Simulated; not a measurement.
# CoO3Ru2, r2SCAN with spin-orbit coupling: a self-consistent calculation at fixed positions

Program: an electronic-structure code (development build), plane waves with its own PAW datasets. The cell is a known structure type with other elements put in, at an estimated volume. It was generated, and needn't be a real material.

## Input

Lengths are in Å, energies in eV and positions fractional. Keys for the starting density, mixing and convergence are left out.

```yaml
crystal:
  lattice:
    - [2.140209, 2.018143, 0.0]
    - [2.140209, -2.018143, 0.0]
    - [1.35957, 0.0, -9.505265]
  atoms:
    - { symbol: Co, position: [0.702, 0.702, 0.495], spin: 3, spin_axis: [0.14159, 0.0, -0.98993] }
    - { symbol: O, position: [0.183, 0.183, 0.503] }
    - { symbol: O, position: [0.837, 0.837, 0.323] }
    - { symbol: Ru, position: [0.312, 0.312, 0.273], spin: -2, spin_axis: [0.14159, 0.0, -0.98993] }
    - { symbol: Ru, position: [0.182, 0.182, 0.719], spin: 2, spin_axis: [0.14159, 0.0, -0.98993] }
    - { symbol: O, position: [0.718, 0.718, 0.662] }
kpoints:
  mp_grid: { grid: [6, 6, 2], shift: [0.0, 0.0, 0.0] }
magnetization:
  noncollinear: true
  spin_orbit: true
scf:
  occupations: { method: fermi_dirac }
hamiltonian:
  pseudopotentials: { kind: paw_fr }
  xc: r2scan
basis:
  ecutwfc: 500
```

## Result

- Free energy: -18594.8632 eV per cell, -3099.1439 eV per atom (its zero depends on the PAW datasets)
- Energy extrapolated to zero smearing: -18594.7911 eV per cell
- Valence electrons: 67
- k-points at the start of the run: 42
- Spin: spinor wavefunctions
- Total spin moment of the cell: about (0.2, 0.0, -1.4) μB

Electrons near each atom are the smooth valence density's integral over a sphere (radii in Å: Co 1.39, O 0.95, Ru 1.40). The spheres may overlap, only waves up to 11 Å⁻¹ are summed, and the values aren't ionic charges. The spin moments are the program's own, under a smooth weight round each atom that overlaps its neighbours', so an atom can show some of a neighbour's spin and they needn't add up to the total.

| Atom | Electrons | Spin moment (x, y, z), μB |
|---|---|---|
| Co 1 | 18.79 | 0.19, 0.00, -1.32 |
| O 2 | 5.79 | 0.03, 0.00, -0.22 |
| O 3 | 5.93 | -0.01, 0.00, 0.05 |
| Ru 4 | 15.20 | -0.17, 0.00, 1.16 |
| Ru 5 | 15.20 | 0.15, 0.00, -1.12 |
| O 6 | 5.95 | 0.06, 0.00, -0.40 |

Long-wave Fourier components of the smooth valence density, as its integral over the cell times exp(-iG·r), in electrons:

| h k l | d, Å | Re | Im |
|---|---|---|---|
| 0 0 1 | 9.505 | -32.9 | -0.80 |
| 0 0 2 | 4.753 | -9.58 | -1.02 |
| 0 0 3 | 3.168 | 1.34 | 1.04 |
| 0 1 0 | 2.923 | -0.14 | -1.54 |
| 1 0 0 | 2.923 | -0.14 | -1.54 |
| 0 1 1 | 2.873 | 1.01 | -4.01 |
| 1 0 1 | 2.873 | 1.01 | -4.01 |
| 0 1 -1 | 2.720 | 1.20 | -12.9 |
| 1 0 -1 | 2.720 | 1.20 | -12.9 |
| 0 1 2 | 2.606 | -3.64 | 17.9 |
| 1 0 2 | 2.606 | -3.64 | 17.9 |
| 0 1 -2 | 2.388 | -2.03 | 16.8 |
| 1 0 -2 | 2.388 | -2.03 | 16.8 |
| 0 0 4 | 2.376 | 22.9 | 1.67 |

A later search on this cell and these settings reached a state 1.9 meV per atom lower, so the state above isn't the ground state.
